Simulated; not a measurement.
# Cl8Li4Zn2O6Ag7N, PBE: a self-consistent calculation at fixed positions

Program: an electronic-structure code (development build), plane waves with its own PAW datasets. The cell is a stack of two films. It was generated, and needn't be a real material.

## Input

Lengths are in Å, energies in eV and positions fractional. Keys for the starting density, mixing and convergence are left out.

```yaml
crystal:
  lattice:
    - [7.15919, -0.01204, 0.039526]
    - [3.590022, -6.242191, 0.029677]
    - [0.066538, -0.019272, 12.12582]
  atoms:
    - { symbol: Cl, position: [0.160414, 0.560764, 0.336449] }
    - { symbol: Cl, position: [0.96985, 0.871699, 0.061239] }
    - { symbol: Cl, position: [0.162027, 0.009413, 0.327137] }
    - { symbol: Cl, position: [0.648111, 0.049659, 0.338557] }
    - { symbol: Cl, position: [0.641805, 0.531418, 0.312421] }
    - { symbol: Cl, position: [0.500474, 0.859426, 0.059664] }
    - { symbol: Cl, position: [0.009235, 0.347443, 0.050009] }
    - { symbol: Cl, position: [0.478973, 0.37397, 0.058965] }
    - { symbol: Li, position: [0.481179, 0.858354, 0.461892] }
    - { symbol: Li, position: [0.992143, 0.85764, 0.465942] }
    - { symbol: Li, position: [0.484228, 0.360768, 0.455818] }
    - { symbol: Li, position: [0.328507, 0.672716, 0.203593] }
    - { symbol: Zn, position: [0.973185, 0.390089, 0.266463] }
    - { symbol: Zn, position: [0.667314, 0.03079, 0.134275] }
    - { symbol: O, position: [0.030366, 0.337816, 0.711221] }
    - { symbol: Ag, position: [0.872126, 0.198447, 0.820545] }
    - { symbol: Ag, position: [0.344205, 0.180202, 0.827094] }
    - { symbol: Ag, position: [0.219457, 0.535944, 0.600824] }
    - { symbol: Ag, position: [0.701339, 0.519543, 0.600321] }
    - { symbol: Ag, position: [0.851147, 0.712528, 0.830221] }
    - { symbol: Ag, position: [0.187298, 0.029468, 0.604079] }
    - { symbol: O, position: [0.711937, 0.011336, 0.938657] }
    - { symbol: Ag, position: [0.384993, 0.681395, 0.824194] }
    - { symbol: O, position: [0.842427, 0.197204, 0.667664] }
    - { symbol: O, position: [0.027718, 0.352541, 0.870403] }
    - { symbol: O, position: [0.36172, 0.187352, 0.651351] }
    - { symbol: O, position: [0.866175, 0.694708, 0.661364] }
    - { symbol: "N", position: [0.715806, 0.027826, 0.608891] }
kpoints:
  mp_grid: { grid: [3, 3, 2], shift: [0.0, 0.5, 0.5] }
magnetization:
  spin_polarized: false
scf:
  occupations: { method: fermi_dirac }
  lower_state_search: "off"
hamiltonian:
  pseudopotentials: { kind: paw }
  xc: pbe
basis:
  ecutwfc: 420
```

## Result

- Free energy: -73002.0740 eV per cell, -2607.2169 eV per atom (its zero depends on the PAW datasets)
- Energy extrapolated to zero smearing: -73001.8763 eV per cell
- Valence electrons: 266
- k-points at the start of the run: 9
- Spin: not polarised

Electrons near each atom are the smooth valence density's integral over a sphere (radii in Å: Cl 1.28, Li 1.40, Zn 1.40, O 0.95, Ag 1.40, N 1.02). The spheres may overlap, only waves up to 11 Å⁻¹ are summed, and the values aren't ionic charges.

| Atom | Electrons |
|---|---|
| Cl 1 | 6.25 |
| Cl 2 | 6.26 |
| Cl 3 | 6.21 |
| Cl 4 | 6.23 |
| Cl 5 | 6.30 |
| Cl 6 | 6.19 |
| Cl 7 | 6.10 |
| Cl 8 | 6.19 |
| Li 9 | 2.55 |
| Li 10 | 2.63 |
| Li 11 | 2.71 |
| Li 12 | 2.70 |
| Zn 13 | 11.17 |
| Zn 14 | 11.52 |
| O 15 | 5.41 |
| Ag 16 | 18.33 |
| Ag 17 | 18.02 |
| Ag 18 | 17.94 |
| Ag 19 | 17.96 |
| Ag 20 | 17.97 |
| Ag 21 | 18.01 |
| O 22 | 5.35 |
| Ag 23 | 17.70 |
| O 24 | 5.53 |
| O 25 | 5.50 |
| O 26 | 5.42 |
| O 27 | 5.42 |
| N 28 | 4.15 |

Long-wave Fourier components of the smooth valence density, as its integral over the cell times exp(-iG·r), in electrons:

| h k l | d, Å | Re | Im |
|---|---|---|---|
| 0 0 1 | 12.125 | -4.18 | 70.7 |
| 0 1 0 | 6.236 | -6.07 | -16.1 |
| 1 1 0 | 6.218 | -13.0 | -11.3 |
| 1 0 0 | 6.200 | 16.5 | 4.64 |
| 0 0 2 | 6.063 | -34.4 | -9.17 |
| 1 1 1 | 5.558 | 4.01 | 10.5 |
| 0 1 1 | 5.553 | 24.7 | -8.88 |
| 0 1 -1 | 5.539 | 11.9 | 2.75 |
| 1 0 1 | 5.538 | 2.44 | 28.4 |
| 1 1 -1 | 5.508 | -25.4 | 17.2 |
| 1 0 -1 | 5.502 | -13.6 | 8.22 |
| 1 1 2 | 4.365 | 9.76 | 11.6 |
| 0 1 2 | 4.354 | 7.03 | 14.1 |
| 1 0 2 | 4.352 | -17.6 | -0.68 |

This state isn't known to be the ground state.
